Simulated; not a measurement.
# TiAl17N18, r2SCAN: a self-consistent calculation at fixed positions

Program: an electronic-structure code (development build), plane waves with its own PAW datasets. The cell is a crystal's, with a point defect. It was generated, and needn't be a real material.

## Input

Lengths are in Å, energies in eV and positions fractional. Keys for the starting density, mixing and convergence are left out.

```yaml
crystal:
  lattice:
    - [9.25936023, 0.0, 0.0]
    - [-4.62968012, 8.01884118, 0.0]
    - [0.0, 0.0, 4.98462226]
  atoms:
    - { symbol: Ti, position: [0.111111111, 0.888888889, 0.0], spin: 2.0 }
    - { symbol: Al, position: [0.111111111, 0.222222222, 0.0] }
    - { symbol: Al, position: [0.111111111, 0.555555556, 0.0] }
    - { symbol: Al, position: [0.444444444, 0.888888889, 0.0] }
    - { symbol: Al, position: [0.444444444, 0.222222222, 0.0] }
    - { symbol: Al, position: [0.444444444, 0.555555556, 0.0] }
    - { symbol: Al, position: [0.777777778, 0.888888889, 0.0] }
    - { symbol: Al, position: [0.777777778, 0.222222222, 0.0] }
    - { symbol: Al, position: [0.777777778, 0.555555556, 0.0] }
    - { symbol: Al, position: [0.222222222, 0.777777778, 0.5] }
    - { symbol: Al, position: [0.222222222, 0.111111111, 0.5] }
    - { symbol: Al, position: [0.222222222, 0.444444444, 0.5] }
    - { symbol: Al, position: [0.555555556, 0.777777778, 0.5] }
    - { symbol: Al, position: [0.555555556, 0.111111111, 0.5] }
    - { symbol: Al, position: [0.555555556, 0.444444444, 0.5] }
    - { symbol: Al, position: [0.888888889, 0.777777778, 0.5] }
    - { symbol: Al, position: [0.888888889, 0.111111111, 0.5] }
    - { symbol: Al, position: [0.888888889, 0.444444444, 0.5] }
    - { symbol: "N", position: [0.111111111, 0.888888889, 0.386143341] }
    - { symbol: "N", position: [0.111111111, 0.222222222, 0.379] }
    - { symbol: "N", position: [0.111111111, 0.555555556, 0.379] }
    - { symbol: "N", position: [0.444444444, 0.888888889, 0.379] }
    - { symbol: "N", position: [0.444444444, 0.222222222, 0.379] }
    - { symbol: "N", position: [0.444444444, 0.555555556, 0.379] }
    - { symbol: "N", position: [0.777777778, 0.888888889, 0.379] }
    - { symbol: "N", position: [0.777777778, 0.222222222, 0.379] }
    - { symbol: "N", position: [0.777777778, 0.555555556, 0.379] }
    - { symbol: "N", position: [0.224325226, 0.775674774, 0.876709829] }
    - { symbol: "N", position: [0.224325226, 0.115317119, 0.876709829] }
    - { symbol: "N", position: [0.222222222, 0.444444444, 0.879] }
    - { symbol: "N", position: [0.555555556, 0.777777778, 0.879] }
    - { symbol: "N", position: [0.555555556, 0.111111111, 0.879] }
    - { symbol: "N", position: [0.555555556, 0.444444444, 0.879] }
    - { symbol: "N", position: [0.884682881, 0.775674774, 0.876709829] }
    - { symbol: "N", position: [0.888888889, 0.111111111, 0.879] }
    - { symbol: "N", position: [0.888888889, 0.444444444, 0.879] }
kpoints:
  mp_grid: { grid: [3, 3, 4], shift: [0.0, 0.0, 0.5] }
magnetization:
  spin_polarized: true
scf:
  occupations: { method: fermi_dirac }
hamiltonian:
  pseudopotentials: { kind: paw }
  xc: r2scan
basis:
  ecutwfc: 500
total_charge: -1
```

## Result

- Free energy: -18662.4297 eV per cell, -518.4008 eV per atom (its zero depends on the PAW datasets)
- Energy extrapolated to zero smearing: -18662.3646 eV per cell
- Valence electrons: 154
- k-points at the start of the run: 8
- Spin: collinear
- Total spin moment of the cell: about 1.9 μB

Electrons near each atom are the smooth valence density's integral over a sphere (radii in Å: Ti 1.40, Al 1.40, N 1.02). The spheres may overlap, only waves up to 11 Å⁻¹ are summed, and the values aren't ionic charges. The spin moments are the program's own, from other spheres that don't overlap.

| Atom | Electrons | Spin moment, μB |
|---|---|---|
| Ti 1 | 12.25 | 0.83 |
| Al 2 | 3.57 | 0.00 |
| Al 3 | 3.57 | 0.00 |
| Al 4 | 3.57 | 0.00 |
| Al 5 | 3.57 | 0.00 |
| Al 6 | 3.53 | 0.00 |
| Al 7 | 3.57 | 0.00 |
| Al 8 | 3.54 | 0.00 |
| Al 9 | 3.57 | 0.00 |
| Al 10 | 3.59 | 0.01 |
| Al 11 | 3.59 | 0.01 |
| Al 12 | 3.54 | 0.00 |
| Al 13 | 3.54 | 0.00 |
| Al 14 | 3.53 | 0.00 |
| Al 15 | 3.54 | 0.00 |
| Al 16 | 3.59 | 0.01 |
| Al 17 | 3.53 | 0.00 |
| Al 18 | 3.53 | 0.00 |
| N 19 | 5.26 | -0.01 |
| N 20 | 5.25 | 0.00 |
| N 21 | 5.25 | 0.00 |
| N 22 | 5.25 | 0.00 |
| N 23 | 5.25 | 0.00 |
| N 24 | 5.25 | 0.00 |
| N 25 | 5.25 | 0.00 |
| N 26 | 5.25 | 0.00 |
| N 27 | 5.25 | 0.00 |
| N 28 | 5.27 | 0.00 |
| N 29 | 5.27 | 0.00 |
| N 30 | 5.25 | 0.00 |
| N 31 | 5.25 | 0.00 |
| N 32 | 5.25 | 0.00 |
| N 33 | 5.25 | 0.00 |
| N 34 | 5.27 | 0.00 |
| N 35 | 5.25 | 0.00 |
| N 36 | 5.25 | 0.00 |

Long-wave Fourier components of the smooth valence density, as its integral over the cell times exp(-iG·r), in electrons:

| h k l | d, Å | Re | Im |
|---|---|---|---|
| 0 1 0 | 8.019 | 6.49 | 5.58 |
| 1 0 0 | 8.019 | 6.49 | -5.58 |
| 1 -1 0 | 8.019 | 1.59 | -8.41 |
| 0 0 1 | 4.985 | 7.95 | 0.35 |
| 1 -2 0 | 4.630 | -3.89 | -6.74 |
| 1 1 0 | 4.630 | 7.78 | 0.00 |
| 2 -1 0 | 4.630 | -3.89 | -6.74 |
| 0 1 1 | 4.233 | 5.60 | 4.91 |
| 0 1 -1 | 4.233 | 5.85 | 4.86 |
| 1 0 1 | 4.233 | 5.85 | -4.86 |
| 1 0 -1 | 4.233 | 5.60 | -4.91 |
| 1 -1 1 | 4.233 | 1.45 | -7.30 |
| 1 -1 -1 | 4.233 | 1.29 | -7.49 |
| 0 2 0 | 4.009 | 0.97 | 7.47 |

This state isn't known to be the ground state.
